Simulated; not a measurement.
# P2Rb6, PBE: a self-consistent calculation at fixed positions

Program: an electronic-structure code (development build), plane waves with its own PAW datasets. The cell is a slab in vacuum. It was generated, and needn't be a real material.

## Input

Lengths are in Å, energies in eV and positions fractional. Keys for the starting density, mixing and convergence are left out.

```yaml
crystal:
  lattice:
    - [6.03387, 0.0, 0.0]
    - [0.000103, 10.697727, 0.0]
    - [0.0, 0.0, 19.4079253]
  atoms:
    - { symbol: P, position: [0.090477, 0.255075, 0.59037944] }
    - { symbol: P, position: [0.591108, 0.746851, 0.49519015] }
    - { symbol: Rb, position: [0.093515, 0.247594, 0.40962056] }
    - { symbol: Rb, position: [0.096439, 0.752054, 0.4153174] }
    - { symbol: Rb, position: [0.07439, 0.580539, 0.58901497] }
    - { symbol: Rb, position: [0.577179, 0.075944, 0.49703664] }
    - { symbol: Rb, position: [0.093273, 0.917241, 0.58719649] }
    - { symbol: Rb, position: [0.584754, 0.407016, 0.50009022] }
kpoints:
  mp_grid: { grid: [3, 2, 1], shift: [0.0, 0.5, 0.0] }
magnetization:
  spin_polarized: false
scf:
  occupations: { method: fermi_dirac }
hamiltonian:
  pseudopotentials: { kind: paw }
  xc: pbe
basis:
  ecutwfc: 420
```

## Result

- Free energy: -21114.1314 eV per cell, -2639.2664 eV per atom (its zero depends on the PAW datasets)
- Energy extrapolated to zero smearing: -21114.0275 eV per cell
- Valence electrons: 64
- k-points at the start of the run: 3
- Spin: not polarised

Electrons near each atom are the smooth valence density's integral over a sphere (radii in Å: P 1.39, Rb 1.40). The spheres may overlap, only waves up to 11 Å⁻¹ are summed, and the values aren't ionic charges.

| Atom | Electrons |
|---|---|
| P 1 | 4.03 |
| P 2 | 4.09 |
| Rb 3 | 7.45 |
| Rb 4 | 7.46 |
| Rb 5 | 7.45 |
| Rb 6 | 7.46 |
| Rb 7 | 7.45 |
| Rb 8 | 7.45 |

Long-wave Fourier components of the smooth valence density, as its integral over the cell times exp(-iG·r), in electrons:

| h k l | d, Å | Re | Im |
|---|---|---|---|
| 0 0 1 | 19.408 | -56.6 | 2.53 |
| 0 1 0 | 10.698 | 0.36 | -0.34 |
| 0 0 2 | 9.704 | 37.9 | -3.92 |
| 0 1 1 | 9.369 | -1.88 | 0.02 |
| 0 1 -1 | 9.369 | 1.10 | 0.89 |
| 0 1 2 | 7.188 | 2.84 | -0.29 |
| 0 1 -2 | 7.188 | -1.95 | -1.66 |
| 0 0 3 | 6.469 | -16.2 | 3.60 |
| 1 0 0 | 6.034 | 11.2 | -7.93 |
| 1 0 1 | 5.762 | -6.19 | 7.76 |
| 1 0 -1 | 5.762 | -8.09 | 2.90 |
| 0 1 3 | 5.536 | -2.86 | 1.42 |
| 0 1 -3 | 5.536 | 1.90 | 2.79 |
| 0 2 0 | 5.349 | -8.16 | 0.84 |

This state isn't known to be the ground state.
